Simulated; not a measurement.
# Al2HgS4, PBE: a self-consistent calculation at fixed positions

Program: an electronic-structure code (development build), plane waves with its own PAW datasets. The cell matches entry 1537365 of the Crystallography Open Database, at 0.993 times its volume per atom.

## Input

Lengths are in Å, energies in eV and positions fractional. Keys for the starting density, mixing and convergence are left out.

```yaml
crystal:
  lattice:
    - [0.0, 5.474793, 0.0]
    - [5.474793, 0.0, 0.0]
    - [2.737396, 2.737396, -5.117654]
  atoms:
    - { symbol: Al, position: [0.5, 0.5, 0.0] }
    - { symbol: Hg, position: [0.0, 0.0, 0.0] }
    - { symbol: Al, position: [0.75, 0.25, 0.5] }
    - { symbol: S, position: [0.397, 0.417, 0.726] }
    - { symbol: S, position: [0.583, 0.123, 0.274] }
    - { symbol: S, position: [0.877, 0.857, 0.726] }
    - { symbol: S, position: [0.143, 0.603, 0.274] }
kpoints:
  mp_grid: { grid: [4, 4, 4], shift: [0.0, 0.0, 0.0] }
magnetization:
  spin_polarized: false
scf:
  occupations: { method: fermi_dirac }
  lower_state_search: "off"
hamiltonian:
  pseudopotentials: { kind: paw }
  xc: pbe
basis:
  ecutwfc: 420
```

## Result

- Free energy: -18502.3431 eV per cell, -2643.1919 eV per atom (its zero depends on the PAW datasets)
- Energy extrapolated to zero smearing: -18502.3431 eV per cell
- Valence electrons: 50
- k-points at the start of the run: 14
- Spin: not polarised

Electrons near each atom are the smooth valence density's integral over a sphere (radii in Å: Al 1.40, Hg 1.40, S 1.32). The spheres may overlap, only waves up to 11 Å⁻¹ are summed, and the values aren't ionic charges.

| Atom | Electrons |
|---|---|
| Al 1 | 2.48 |
| Hg 2 | 18.65 |
| Al 3 | 2.27 |
| S 4 | 5.42 |
| S 5 | 5.42 |
| S 6 | 5.42 |
| S 7 | 5.42 |

Long-wave Fourier components of the smooth valence density, as its integral over the cell times exp(-iG·r), in electrons:

| h k l | d, Å | Re | Im |
|---|---|---|---|
| 0 0 1 | 5.118 | 13.9 | 0.00 |
| 0 1 0 | 4.828 | 13.4 | -0.60 |
| 0 1 1 | 4.828 | 13.4 | 0.60 |
| 1 0 0 | 4.828 | 13.4 | 0.60 |
| 1 0 1 | 4.828 | 13.4 | -0.60 |
| 1 1 1 | 3.871 | 14.9 | 0.00 |
| 1 -1 0 | 3.871 | 14.9 | 0.00 |
| 1 1 0 | 3.087 | 13.8 | 10.8 |
| 1 1 2 | 3.087 | 13.8 | -10.8 |
| 1 -1 1 | 3.087 | 13.8 | 10.8 |
| 1 -1 -1 | 3.087 | 13.8 | -10.8 |
| 0 1 2 | 2.896 | 12.8 | -0.58 |
| 0 1 -1 | 2.896 | 12.8 | 0.58 |
| 1 0 2 | 2.896 | 12.8 | 0.58 |

This state isn't known to be the ground state.
